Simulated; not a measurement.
# Ge2Ni2Co2, a composed functional: a self-consistent calculation at fixed positions

Program: an electronic-structure code (development build), plane waves with its own PAW datasets. The cell is a known structure type with other elements put in, at an estimated volume. It was generated, and needn't be a real material.

## Input

Lengths are in Å, energies in eV and positions fractional. Keys for the starting density, mixing and convergence are left out.

```yaml
crystal:
  lattice:
    - [1.93293, 3.347928, 0.0]
    - [-1.93293, 3.347928, 0.0]
    - [0.0, 0.0, 4.886747]
  atoms:
    - { symbol: Ge, position: [0.3333, 0.3334, 0.25] }
    - { symbol: Ge, position: [0.6666, 0.6667, 0.75] }
    - { symbol: Ni, position: [0.3333, 0.3334, 0.75] }
    - { symbol: Ni, position: [0.6666, 0.6667, 0.25] }
    - { symbol: Co, position: [0.0, 0.0, 0.0] }
    - { symbol: Co, position: [0.0, 0.0, 0.5] }
kpoints:
  mp_grid: { grid: [4, 4, 2], shift: [0, 0, 0] }
magnetization:
  spin_polarized: false
scf:
  occupations: { method: fermi_dirac }
hamiltonian:
  pseudopotentials: { kind: paw }
  xc: { preset: r2scan0, exx: 0.18 }
basis:
  ecutwfc: 500
```

## Result

The hybrid ran on the mesh above. Its free energy and density were then corrected to a 5×5×4 mesh, by adding the change that an r2SCAN run showed between the two meshes.

- Free energy: -30548.4909 eV per cell, -5091.4152 eV per atom (its zero depends on the PAW datasets)
- Valence electrons: 98
- k-points at the start of the run: 14
- Spin: not polarised

Electrons near each atom are the smooth valence density's integral over a sphere (radii in Å: Ge 1.40, Ni 1.38, Co 1.39). The spheres may overlap, only waves up to 11 Å⁻¹ are summed, and the values aren't ionic charges.

| Atom | Electrons |
|---|---|
| Ge 1 | 13.69 |
| Ge 2 | 13.69 |
| Ni 3 | 18.53 |
| Ni 4 | 18.53 |
| Co 5 | 17.30 |
| Co 6 | 17.30 |

Long-wave Fourier components of the smooth valence density, as its integral over the cell times exp(-iG·r), in electrons:

| h k l | d, Å | Re | Im |
|---|---|---|---|
| 1 0 0 | 3.348 | 2.12 | -0.01 |
| 0 1 0 | 3.348 | 2.12 | 0.01 |
| 1 1 0 | 3.348 | 2.13 | 0.00 |
| 1 0 1 | 2.762 | 6.84 | 0.00 |
| 1 0 -1 | 2.762 | -6.84 | 0.00 |
| 0 1 1 | 2.762 | 6.84 | 0.00 |
| 0 1 -1 | 2.762 | -6.84 | 0.00 |
| 1 1 1 | 2.762 | -6.84 | 0.00 |
| 1 1 -1 | 2.762 | 6.84 | 0.00 |
| 0 0 2 | 2.443 | -19.0 | 0.00 |
| 0 1 2 | 1.974 | 36.6 | -0.01 |
| 0 1 -2 | 1.974 | 36.6 | -0.01 |
| 1 0 2 | 1.974 | 36.6 | 0.01 |
| 1 0 -2 | 1.974 | 36.6 | 0.01 |

This state isn't known to be the ground state.
